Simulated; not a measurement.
# Ag2Nd2, PBE: a self-consistent calculation at fixed positions

Program: an electronic-structure code (development build), plane waves with its own PAW datasets. The cell matches entry 1509480 of the Crystallography Open Database, at 1.040 times its volume per atom.

## Input

Lengths are in Å, energies in eV and positions fractional. Keys for the starting density, mixing and convergence are left out.

```yaml
crystal:
  lattice:
    - [3.759411, 3.759411, 0.0]
    - [3.759411, -3.759411, 0.0]
    - [0.0, 0.0, 3.759411]
  atoms:
    - { symbol: Ag, position: [0.0, 0.0, 0.0] }
    - { symbol: Ag, position: [0.5, 0.5, 0.0] }
    - { symbol: Nd, position: [0.0, 0.5, 0.5], spin: 3.0 }
    - { symbol: Nd, position: [0.5, 0.0, 0.5], spin: 3.0 }
kpoints:
  mp_grid: { grid: [4, 4, 5], shift: [0.5, 0.5, 0.5] }
magnetization:
  spin_polarized: true
scf:
  occupations: { method: fermi_dirac }
hamiltonian:
  pseudopotentials: { kind: paw }
  xc: pbe
basis:
  ecutwfc: 420
```

## Result

- Free energy: -29844.2067 eV per cell, -7461.0517 eV per atom (its zero depends on the PAW datasets)
- Energy extrapolated to zero smearing: -29844.0162 eV per cell
- Valence electrons: 66
- k-points at the start of the run: 40 (the crystal's symmetry wasn't imposed)
- Spin: collinear
- Total spin moment of the cell: about 7.7 μB

Electrons near each atom are the smooth valence density's integral over a sphere (radii in Å: Ag 1.40, Nd 1.40). The spheres may overlap, only waves up to 11 Å⁻¹ are summed, and the values aren't ionic charges. The spin moments are the program's own, from other spheres that don't overlap.

| Atom | Electrons | Spin moment, μB |
|---|---|---|
| Ag 1 | 18.08 | 0.05 |
| Ag 2 | 18.08 | 0.05 |
| Nd 3 | 11.54 | 3.52 |
| Nd 4 | 11.54 | 3.52 |

Long-wave Fourier components of the smooth valence density, as its integral over the cell times exp(-iG·r), in electrons:

| h k l | d, Å | Re | Im |
|---|---|---|---|
| 1 1 0 | 3.759 | 12.4 | 0.00 |
| 1 -1 0 | 3.759 | 12.4 | 0.00 |
| 0 0 1 | 3.759 | 12.4 | 0.00 |
| 0 2 0 | 2.658 | 34.1 | 0.00 |
| 1 1 1 | 2.658 | 34.1 | 0.00 |
| 1 1 -1 | 2.658 | 34.1 | 0.00 |
| 1 -1 1 | 2.658 | 34.1 | 0.00 |
| 1 -1 -1 | 2.658 | 34.1 | 0.00 |
| 2 0 0 | 2.658 | 34.1 | 0.00 |
| 0 2 1 | 2.171 | 10.4 | 0.00 |
| 0 2 -1 | 2.171 | 10.4 | 0.00 |
| 2 0 1 | 2.171 | 10.4 | 0.00 |
| 2 0 -1 | 2.171 | 10.4 | 0.00 |
| 2 2 0 | 1.880 | 20.7 | 0.00 |

This state isn't known to be the ground state. An open f shell has many self-consistent states, and a run often ends in a higher one.
